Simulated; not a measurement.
# Ho4Au4Ge4, PBE: a self-consistent calculation at fixed positions

Program: an electronic-structure code (development build), plane waves with its own PAW datasets. The cell matches entry 1510163 of the Crystallography Open Database, at 1.045 times its volume per atom.

## Input

Lengths are in Å, energies in eV and positions fractional. Keys for the starting density, mixing and convergence are left out.

```yaml
crystal:
  lattice:
    - [8.93200246, 0.0, 0.0]
    - [-2.23300061, 3.86767275, 0.0]
    - [0.0, 0.0, 7.33942297]
  atoms:
    - { symbol: Ho, position: [0.0, 0.0, 0.9628] }
    - { symbol: Ho, position: [0.5, 0.0, 0.9628] }
    - { symbol: Ho, position: [0.0, 0.0, 0.4628] }
    - { symbol: Ho, position: [0.5, 0.0, 0.4628] }
    - { symbol: Au, position: [0.16665, 0.6667, 0.25] }
    - { symbol: Au, position: [0.66665, 0.6667, 0.25] }
    - { symbol: Au, position: [0.3333, 0.3333, 0.75] }
    - { symbol: Au, position: [0.8333, 0.3333, 0.75] }
    - { symbol: Ge, position: [0.16665, 0.6667, 0.6705] }
    - { symbol: Ge, position: [0.66665, 0.6667, 0.6705] }
    - { symbol: Ge, position: [0.3333, 0.3333, 0.1705] }
    - { symbol: Ge, position: [0.8333, 0.3333, 0.1705] }
kpoints:
  mp_grid: { grid: [3, 5, 3], shift: [0.0, 0.5, 0.5] }
magnetization:
  spin_polarized: true
scf:
  occupations: { method: fermi_dirac }
hamiltonian:
  pseudopotentials: { kind: paw }
  xc: pbe
basis:
  ecutwfc: 420
```

## Result

- Free energy: -115064.2896 eV per cell, -9588.6908 eV per atom (its zero depends on the PAW datasets)
- Energy extrapolated to zero smearing: -115064.0973 eV per cell
- Valence electrons: 216
- k-points at the start of the run: 23
- Spin: collinear

Electrons near each atom are the smooth valence density's integral over a sphere (radii in Å: Ho 1.40, Au 1.40, Ge 1.40). The spheres may overlap, only waves up to 11 Å⁻¹ are summed, and the values aren't ionic charges. The spin moments are the program's own, from other spheres that don't overlap.

| Atom | Electrons | Spin moment, μB |
|---|---|---|
| Ho 1 | 18.86 | 3.61 |
| Ho 2 | 18.86 | 3.61 |
| Ho 3 | 18.86 | 3.60 |
| Ho 4 | 18.86 | 3.60 |
| Au 5 | 18.01 | 0.00 |
| Au 6 | 18.01 | 0.00 |
| Au 7 | 18.01 | 0.00 |
| Au 8 | 18.01 | 0.00 |
| Ge 9 | 13.03 | 0.00 |
| Ge 10 | 13.03 | 0.00 |
| Ge 11 | 13.03 | 0.00 |
| Ge 12 | 13.03 | 0.00 |

Long-wave Fourier components of the smooth valence density, as its integral over the cell times exp(-iG·r), in electrons:

| h k l | d, Å | Re | Im |
|---|---|---|---|
| 0 1 0 | 3.868 | 12.4 | 0.00 |
| 2 0 0 | 3.868 | 12.4 | -0.02 |
| 2 -1 0 | 3.868 | 12.4 | -0.02 |
| 0 0 2 | 3.670 | -23.2 | -8.64 |
| 0 1 1 | 3.422 | 13.5 | -17.3 |
| 0 1 -1 | 3.422 | -13.5 | -17.3 |
| 2 0 1 | 3.422 | -13.5 | 17.3 |
| 2 0 -1 | 3.422 | 13.5 | 17.3 |
| 2 -1 1 | 3.422 | 13.5 | -17.3 |
| 2 -1 -1 | 3.422 | -13.5 | -17.3 |
| 0 1 2 | 2.662 | 74.5 | 37.4 |
| 0 1 -2 | 2.662 | 74.5 | -37.4 |
| 2 0 2 | 2.662 | 74.5 | 37.4 |
| 2 0 -2 | 2.662 | 74.5 | -37.4 |

This state isn't known to be the ground state. An open f shell has many self-consistent states, and a run often ends in a higher one.
